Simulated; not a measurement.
# BeCsP2S7, PBE with spin-orbit coupling: a self-consistent calculation at fixed positions

Program: an electronic-structure code (development build), plane waves with its own PAW datasets. The cell is a known structure type with other elements put in, at an estimated volume. It was generated, and needn't be a real material.

## Input

Lengths are in Å, energies in eV and positions fractional. Keys for the starting density, mixing and convergence are left out.

```yaml
crystal:
  lattice:
    - [4.310744, 4.852562, 0.0]
    - [4.310744, -4.852562, 0.0]
    - [0.88643, 0.0, -6.322516]
  atoms:
    - { symbol: Be, position: [0.5, 0.5, 0.0] }
    - { symbol: Cs, position: [0.0962, 0.9038, 0.5] }
    - { symbol: P, position: [0.0484, 0.3548, 0.9204] }
    - { symbol: P, position: [0.6452, 0.9516, 0.0796] }
    - { symbol: S, position: [0.8191, 0.4725, 0.769] }
    - { symbol: S, position: [0.5275, 0.1809, 0.231] }
    - { symbol: S, position: [0.5124, 0.8556, 0.8219] }
    - { symbol: S, position: [0.1444, 0.4876, 0.1781] }
    - { symbol: S, position: [0.3128, 0.3676, 0.7164] }
    - { symbol: S, position: [0.6324, 0.6872, 0.2836] }
    - { symbol: S, position: [0.9772, 0.0228, 0.0] }
kpoints:
  mp_grid: { grid: [3, 3, 3], shift: [0.0, 0.0, 0.5] }
magnetization:
  noncollinear: true
  spin_orbit: true
scf:
  occupations: { method: fermi_dirac }
hamiltonian:
  pseudopotentials: { kind: paw_fr }
  xc: pbe
basis:
  ecutwfc: 420
```

## Result

- Free energy: -13597.9889 eV per cell, -1236.1808 eV per atom (its zero depends on the PAW datasets)
- Energy extrapolated to zero smearing: -13597.8782 eV per cell
- Valence electrons: 63
- k-points at the start of the run: 10
- Spin: spinor wavefunctions, with every site's spin moment under 0.01 μB

Electrons near each atom are the smooth valence density's integral over a sphere (radii in Å: Be 1.31, Cs 1.40, P 1.39, S 1.32). The spheres may overlap, only waves up to 11 Å⁻¹ are summed, and the values aren't ionic charges.

| Atom | Electrons |
|---|---|
| Be 1 | 1.51 |
| Cs 2 | 6.71 |
| P 3 | 5.50 |
| P 4 | 5.50 |
| S 5 | 5.39 |
| S 6 | 5.39 |
| S 7 | 5.37 |
| S 8 | 5.37 |
| S 9 | 5.38 |
| S 10 | 5.38 |
| S 11 | 5.47 |

Long-wave Fourier components of the smooth valence density, as its integral over the cell times exp(-iG·r), in electrons:

| h k l | d, Å | Re | Im |
|---|---|---|---|
| 0 1 0 | 6.410 | 0.40 | 0.34 |
| 1 0 0 | 6.410 | 0.40 | -0.34 |
| 0 0 1 | 6.322 | 9.81 | 0.00 |
| 1 -1 0 | 4.853 | 3.36 | 4.97 |
| 0 1 1 | 4.756 | 1.55 | -7.81 |
| 1 0 1 | 4.756 | 1.55 | 7.81 |
| 0 1 -1 | 4.284 | -2.41 | -0.97 |
| 1 0 -1 | 4.284 | -2.41 | 0.97 |
| 1 1 0 | 4.269 | -5.73 | 0.00 |
| 1 -1 1 | 3.849 | -2.47 | 10.7 |
| 1 -1 -1 | 3.849 | -2.47 | 10.7 |
| 1 1 1 | 3.791 | 1.27 | 0.00 |
| 1 1 -1 | 3.330 | -9.71 | 0.00 |
| 0 2 0 | 3.205 | 6.16 | 8.00 |

This state isn't known to be the ground state.
